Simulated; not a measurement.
# Ga4S6, PBE: a self-consistent calculation at fixed positions

Program: an electronic-structure code (development build), plane waves with its own PAW datasets. The cell is strained, with displaced atoms. It was generated, and needn't be a real material.

## Input

Lengths are in Å, energies in eV and positions fractional. Keys for the starting density, mixing and convergence are left out.

```yaml
crystal:
  lattice:
    - [-0.009577, 6.10087, 0.024699]
    - [5.455358, -3.058751, 0.009682]
    - [3.542736, -0.028644, -5.710281]
  atoms:
    - { symbol: Ga, position: [0.462638, 0.086293, 0.851306] }
    - { symbol: Ga, position: [0.621401, 0.070866, 0.357834] }
    - { symbol: Ga, position: [0.141543, 0.402, 0.865273] }
    - { symbol: Ga, position: [0.274186, 0.39317, 0.396214] }
    - { symbol: S, position: [0.091966, 0.00455, 0.015132] }
    - { symbol: S, position: [0.87952, 0.980881, 0.520743] }
    - { symbol: S, position: [0.22583, 0.657574, 0.502627] }
    - { symbol: S, position: [0.443442, 0.679493, 0.991762] }
    - { symbol: S, position: [0.756209, 0.344555, 0.995098] }
    - { symbol: S, position: [0.574441, 0.359495, 0.481425] }
kpoints:
  mp_grid: { grid: [4, 4, 3], shift: [0.0, 0.5, 0.5] }
magnetization:
  spin_polarized: false
scf:
  occupations: { method: fermi_dirac }
  lower_state_search: "off"
hamiltonian:
  pseudopotentials: { kind: paw }
  xc: pbe
basis:
  ecutwfc: 420
```

## Result

- Free energy: -20548.5586 eV per cell, -2054.8559 eV per atom (its zero depends on the PAW datasets)
- Energy extrapolated to zero smearing: -20548.5586 eV per cell
- Valence electrons: 88
- k-points at the start of the run: 24
- Spin: not polarised

Electrons near each atom are the smooth valence density's integral over a sphere (radii in Å: Ga 1.40, S 1.32). The spheres may overlap, only waves up to 11 Å⁻¹ are summed, and the values aren't ionic charges.

| Atom | Electrons |
|---|---|
| Ga 1 | 12.62 |
| Ga 2 | 12.75 |
| Ga 3 | 12.79 |
| Ga 4 | 12.78 |
| S 5 | 5.54 |
| S 6 | 5.52 |
| S 7 | 5.65 |
| S 8 | 5.49 |
| S 9 | 5.58 |
| S 10 | 5.74 |

Long-wave Fourier components of the smooth valence density, as its integral over the cell times exp(-iG·r), in electrons:

| h k l | d, Å | Re | Im |
|---|---|---|---|
| 0 0 1 | 5.724 | -1.77 | 1.99 |
| 0 1 1 | 5.165 | 2.03 | -1.22 |
| 1 0 0 | 5.103 | -13.6 | -13.3 |
| 1 -1 0 | 5.095 | -9.87 | 14.2 |
| 0 1 0 | 4.643 | 1.16 | -22.2 |
| 1 -1 -1 | 4.524 | -8.79 | -2.09 |
| 1 0 1 | 4.486 | 11.4 | 0.50 |
| 1 0 -1 | 3.368 | -2.72 | -6.49 |
| 1 -1 1 | 3.348 | -0.78 | -8.19 |
| 0 1 2 | 3.340 | 14.5 | 1.45 |
| 1 -2 -1 | 3.126 | -2.30 | -25.8 |
| 1 1 1 | 3.117 | 1.95 | -27.5 |
| 2 -1 0 | 3.050 | 26.1 | -1.12 |
| 0 1 -1 | 2.932 | -0.05 | 1.49 |

This state isn't known to be the ground state.
